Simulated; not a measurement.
# Fe2Al4O8, PBE: a self-consistent calculation at fixed positions

Program: an electronic-structure code (development build), plane waves with its own PAW datasets. The cell matches entry 9000939 of the Crystallography Open Database, at 1.002 times its volume per atom.

## Input

Lengths are in Å, energies in eV and positions fractional. Keys for the starting density, mixing and convergence are left out.

```yaml
crystal:
  lattice:
    - [0.0, 4.081103, 4.081103]
    - [4.081103, 0.0, 4.081103]
    - [4.081103, 4.081103, 0.0]
  atoms:
    - { symbol: Fe, position: [0.125, 0.125, 0.125] }
    - { symbol: Fe, position: [0.875, 0.875, 0.875] }
    - { symbol: Al, position: [0.5, 0.5, 0.5] }
    - { symbol: Al, position: [0.0, 0.5, 0.5] }
    - { symbol: Al, position: [0.5, 0.5, 0.0] }
    - { symbol: Al, position: [0.5, 0.0, 0.5] }
    - { symbol: O, position: [0.2633, 0.2633, 0.2633] }
    - { symbol: O, position: [0.2899, 0.7367, 0.7367] }
    - { symbol: O, position: [0.2633, 0.2633, 0.7101] }
    - { symbol: O, position: [0.7367, 0.2899, 0.7367] }
    - { symbol: O, position: [0.7101, 0.2633, 0.2633] }
    - { symbol: O, position: [0.7367, 0.7367, 0.7367] }
    - { symbol: O, position: [0.2633, 0.7101, 0.2633] }
    - { symbol: O, position: [0.7367, 0.7367, 0.2899] }
kpoints:
  mp_grid: { grid: [4, 4, 4], shift: [0.0, 0.0, 0.0] }
magnetization:
  spin_polarized: false
scf:
  occupations: { method: fermi_dirac, width: 0.0234 }
  lower_state_search: "off"
hamiltonian:
  pseudopotentials: { kind: paw }
  xc: pbe
basis:
  ecutwfc: 420
```

## Result

- Free energy: -15659.8595 eV per cell, -1118.5614 eV per atom (its zero depends on the PAW datasets)
- Energy extrapolated to zero smearing: -15659.8444 eV per cell
- Valence electrons: 92
- k-points at the start of the run: 8
- Spin: not polarised

Electrons near each atom are the smooth valence density's integral over a sphere (radii in Å: Fe 1.40, Al 1.40, O 0.95). The spheres may overlap, only waves up to 11 Å⁻¹ are summed, and the values aren't ionic charges.

| Atom | Electrons |
|---|---|
| Fe 1 | 16.00 |
| Fe 2 | 16.00 |
| Al 3 | 3.60 |
| Al 4 | 3.60 |
| Al 5 | 3.60 |
| Al 6 | 3.60 |
| O 7 | 5.83 |
| O 8 | 5.83 |
| O 9 | 5.83 |
| O 10 | 5.83 |
| O 11 | 5.83 |
| O 12 | 5.83 |
| O 13 | 5.83 |
| O 14 | 5.83 |

Long-wave Fourier components of the smooth valence density, as its integral over the cell times exp(-iG·r), in electrons:

| h k l | d, Å | Re | Im |
|---|---|---|---|
| 0 0 1 | 4.713 | 11.0 | 0.00 |
| 0 1 0 | 4.713 | 11.0 | 0.00 |
| 1 0 0 | 4.713 | 11.0 | 0.00 |
| 1 1 1 | 4.713 | -11.0 | 0.00 |
| 0 1 -1 | 2.886 | 23.3 | 0.00 |
| 1 0 -1 | 2.886 | 23.3 | 0.00 |
| 1 1 2 | 2.886 | -23.3 | 0.00 |
| 1 2 1 | 2.886 | -23.3 | 0.00 |
| 1 -1 0 | 2.886 | 23.3 | 0.00 |
| 2 1 1 | 2.886 | -23.3 | 0.00 |
| 0 1 2 | 2.461 | -13.1 | 0.00 |
| 0 2 1 | 2.461 | -13.1 | 0.00 |
| 1 0 2 | 2.461 | -13.1 | 0.00 |
| 1 1 -1 | 2.461 | 13.1 | 0.00 |

This state isn't known to be the ground state.
